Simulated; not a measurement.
# Sb2Ni4Li6O12, a composed functional: a self-consistent calculation at fixed positions

Program: an electronic-structure code (development build), plane waves with its own PAW datasets. The cell is strained, with displaced atoms. It was generated, and needn't be a real material.

## Input

Lengths are in Å, energies in eV and positions fractional. Keys for the starting density, mixing and convergence are left out.

```yaml
crystal:
  lattice:
    - [2.565176, 4.393719, -0.014957]
    - [3.381762, -5.7e-05, 4.65685]
    - [4.392594, -4.43922, -4.757428]
  atoms:
    - { symbol: Sb, position: [0.989779, 0.008541, 0.989722] }
    - { symbol: Sb, position: [0.505378, 0.522689, 0.50305] }
    - { symbol: Ni, position: [0.509795, 0.831779, 0.820845] }
    - { symbol: Ni, position: [0.988693, 0.333958, 0.329144] }
    - { symbol: Ni, position: [0.997237, 0.664943, 0.675858] }
    - { symbol: Ni, position: [0.488769, 0.145592, 0.15618] }
    - { symbol: Li, position: [0.486256, 0.684862, 0.159151] }
    - { symbol: Li, position: [0.009976, 0.162459, 0.673158] }
    - { symbol: Li, position: [0.014702, 0.831425, 0.329273] }
    - { symbol: Li, position: [0.496418, 0.322522, 0.825341] }
    - { symbol: Li, position: [0.517522, 0.997159, 0.496849] }
    - { symbol: Li, position: [0.010244, 0.486581, 0.995457] }
    - { symbol: O, position: [0.783309, 0.987971, 0.779346] }
    - { symbol: O, position: [0.269059, 0.492076, 0.266341] }
    - { symbol: O, position: [0.757661, 0.491552, 0.725978] }
    - { symbol: O, position: [0.210783, 0.997751, 0.236922] }
    - { symbol: O, position: [0.751684, 0.65378, 0.443762] }
    - { symbol: O, position: [0.251581, 0.153342, 0.936338] }
    - { symbol: O, position: [0.222628, 0.702133, 0.906712] }
    - { symbol: O, position: [0.744523, 0.189628, 0.403492] }
    - { symbol: O, position: [0.762311, 0.843069, 0.058308] }
    - { symbol: O, position: [0.251551, 0.347698, 0.5777] }
    - { symbol: O, position: [0.285443, 0.820034, 0.57813] }
    - { symbol: O, position: [0.763316, 0.318761, 0.076478] }
kpoints:
  mp_grid: { grid: [4, 4, 3], shift: [0.5, 0.5, 0.0] }
magnetization:
  spin_polarized: false
scf:
  occupations: { method: fermi_dirac }
  lower_state_search: "off"
hamiltonian:
  pseudopotentials: { kind: paw }
  xc: { exchange: r2scan, correlation: pbesol }
basis:
  ecutwfc: 500
```

## Result

- Free energy: -44491.9791 eV per cell, -1853.8325 eV per atom (its zero depends on the PAW datasets)
- Energy extrapolated to zero smearing: -44491.6174 eV per cell
- Valence electrons: 192
- k-points at the start of the run: 24
- Spin: not polarised

Electrons near each atom are the smooth valence density's integral over a sphere (radii in Å: Sb 1.40, Ni 1.38, Li 1.40, O 0.95). The spheres may overlap, only waves up to 11 Å⁻¹ are summed, and the values aren't ionic charges.

| Atom | Electrons |
|---|---|
| Sb 1 | 14.89 |
| Sb 2 | 14.52 |
| Ni 3 | 18.00 |
| Ni 4 | 18.00 |
| Ni 5 | 18.25 |
| Ni 6 | 17.96 |
| Li 7 | 3.19 |
| Li 8 | 3.32 |
| Li 9 | 3.52 |
| Li 10 | 3.25 |
| Li 11 | 3.34 |
| Li 12 | 3.42 |
| O 13 | 5.98 |
| O 14 | 5.77 |
| O 15 | 5.85 |
| O 16 | 5.80 |
| O 17 | 5.93 |
| O 18 | 5.89 |
| O 19 | 5.86 |
| O 20 | 5.77 |
| O 21 | 5.86 |
| O 22 | 5.76 |
| O 23 | 5.90 |
| O 24 | 5.82 |

Long-wave Fourier components of the smooth valence density, as its integral over the cell times exp(-iG·r), in electrons:

| h k l | d, Å | Re | Im |
|---|---|---|---|
| 0 0 1 | 7.640 | 1.53 | 3.46 |
| 0 1 0 | 5.469 | 2.30 | 2.35 |
| 1 0 0 | 4.795 | 2.46 | 2.09 |
| 0 1 -1 | 4.694 | 82.3 | -2.05 |
| 1 0 -1 | 4.405 | -1.36 | -0.16 |
| 0 1 1 | 4.235 | -4.59 | -4.12 |
| 1 1 0 | 4.213 | -8.31 | -4.63 |
| 1 1 -1 | 4.110 | 0.51 | 6.81 |
| 0 0 2 | 3.820 | -7.83 | 0.18 |
| 1 0 1 | 3.788 | -7.72 | -0.29 |
| 1 1 1 | 3.376 | -3.90 | 3.04 |
| 0 1 -2 | 3.304 | 0.65 | -3.01 |
| 1 0 -2 | 3.264 | -0.74 | -3.36 |
| 1 1 -2 | 3.222 | -4.82 | -5.96 |

This state isn't known to be the ground state.
